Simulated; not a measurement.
# Sc4Ce4Si4, PBE +U: a self-consistent calculation at fixed positions

Program: an electronic-structure code (development build), plane waves with its own PAW datasets. The cell matches entry 9008356 of the Crystallography Open Database, at 0.997 times its volume per atom.

## Input

Lengths are in Å, energies in eV and positions fractional. Keys for the starting density, mixing and convergence are left out.

```yaml
crystal:
  lattice:
    - [0.0, 0.0, 15.76585726]
    - [-4.29115063, 4.29115063, 0.0]
    - [2.14557531, 2.14557531, -7.88292863]
  atoms:
    - { symbol: Sc, position: [0.25, 0.25, 0.5] }
    - { symbol: Sc, position: [0.75, 0.75, 0.5] }
    - { symbol: Sc, position: [0.25, 0.75, 0.5] }
    - { symbol: Sc, position: [0.75, 0.25, 0.5] }
    - { symbol: Ce, position: [0.326, 0.0, 0.0], spin: 1.0 }
    - { symbol: Ce, position: [0.826, 0.5, 0.0], spin: 1.0 }
    - { symbol: Ce, position: [0.174, 0.5, 0.0], spin: 1.0 }
    - { symbol: Ce, position: [0.674, 0.0, 0.0], spin: 1.0 }
    - { symbol: Si, position: [0.124, 0.0, 0.0] }
    - { symbol: Si, position: [0.624, 0.5, 0.0] }
    - { symbol: Si, position: [0.376, 0.5, 0.0] }
    - { symbol: Si, position: [0.876, 0.0, 0.0] }
kpoints:
  mp_grid: { grid: [3, 3, 6], shift: [0.0, 0.0, 0.0] }
magnetization:
  spin_polarized: true
scf:
  occupations: { method: methfessel_paxton, width: 0.0197 }
hamiltonian:
  pseudopotentials: { kind: paw }
  xc: pbe
  hubbard:
    projectors: all-electron-ortho-atomic
    sites: [{ species: Ce, l: f, u_eff: 5.89 }]
basis:
  ecutwfc: 420
```

## Result

- Free energy: -37393.0812 eV per cell, -3116.0901 eV per atom (its zero depends on the PAW datasets)
- Energy extrapolated to zero smearing: -37393.0810 eV per cell
- Valence electrons: 108
- k-points at the start of the run: 28 (the crystal's symmetry wasn't imposed)
- Spin: collinear
- Total spin moment of the cell: about 7.4 μB

Electrons near each atom are the smooth valence density's integral over a sphere (radii in Å: Sc 1.40, Ce 1.40, Si 1.40). The spheres may overlap, only waves up to 11 Å⁻¹ are summed, and the values aren't ionic charges. The spin moments are the program's own, from other spheres that don't overlap.

| Atom | Electrons | Spin moment, μB |
|---|---|---|
| Sc 1 | 9.58 | 0.18 |
| Sc 2 | 9.58 | 0.18 |
| Sc 3 | 9.58 | 0.18 |
| Sc 4 | 9.58 | 0.18 |
| Ce 5 | 9.32 | 1.18 |
| Ce 6 | 9.32 | 1.18 |
| Ce 7 | 9.32 | 1.18 |
| Ce 8 | 9.32 | 1.18 |
| Si 9 | 3.34 | -0.02 |
| Si 10 | 3.34 | -0.02 |
| Si 11 | 3.34 | -0.02 |
| Si 12 | 3.34 | -0.02 |

Long-wave Fourier components of the smooth valence density, as its integral over the cell times exp(-iG·r), in electrons:

| h k l | d, Å | Re | Im |
|---|---|---|---|
| 2 0 -1 | 7.883 | 16.4 | 0.00 |
| 1 1 -1 | 4.141 | -6.79 | 0.00 |
| 1 -1 0 | 4.141 | -6.79 | 0.00 |
| 1 1 0 | 4.141 | -6.79 | 0.00 |
| 1 -1 -1 | 4.141 | -6.79 | 0.00 |
| 4 0 -2 | 3.942 | 13.7 | 0.00 |
| 3 1 -2 | 3.324 | 17.0 | 0.00 |
| 3 1 -1 | 3.324 | 17.0 | 0.00 |
| 3 -1 -2 | 3.324 | 17.0 | 0.00 |
| 3 -1 -1 | 3.324 | 17.0 | 0.00 |
| 0 2 0 | 3.034 | -2.11 | 0.00 |
| 0 0 1 | 3.034 | -2.11 | 0.00 |
| 2 -2 -1 | 2.832 | -33.3 | 0.00 |
| 2 2 -1 | 2.832 | -33.3 | 0.00 |

This state isn't known to be the ground state. An open f shell has many self-consistent states, and a run often ends in a higher one.
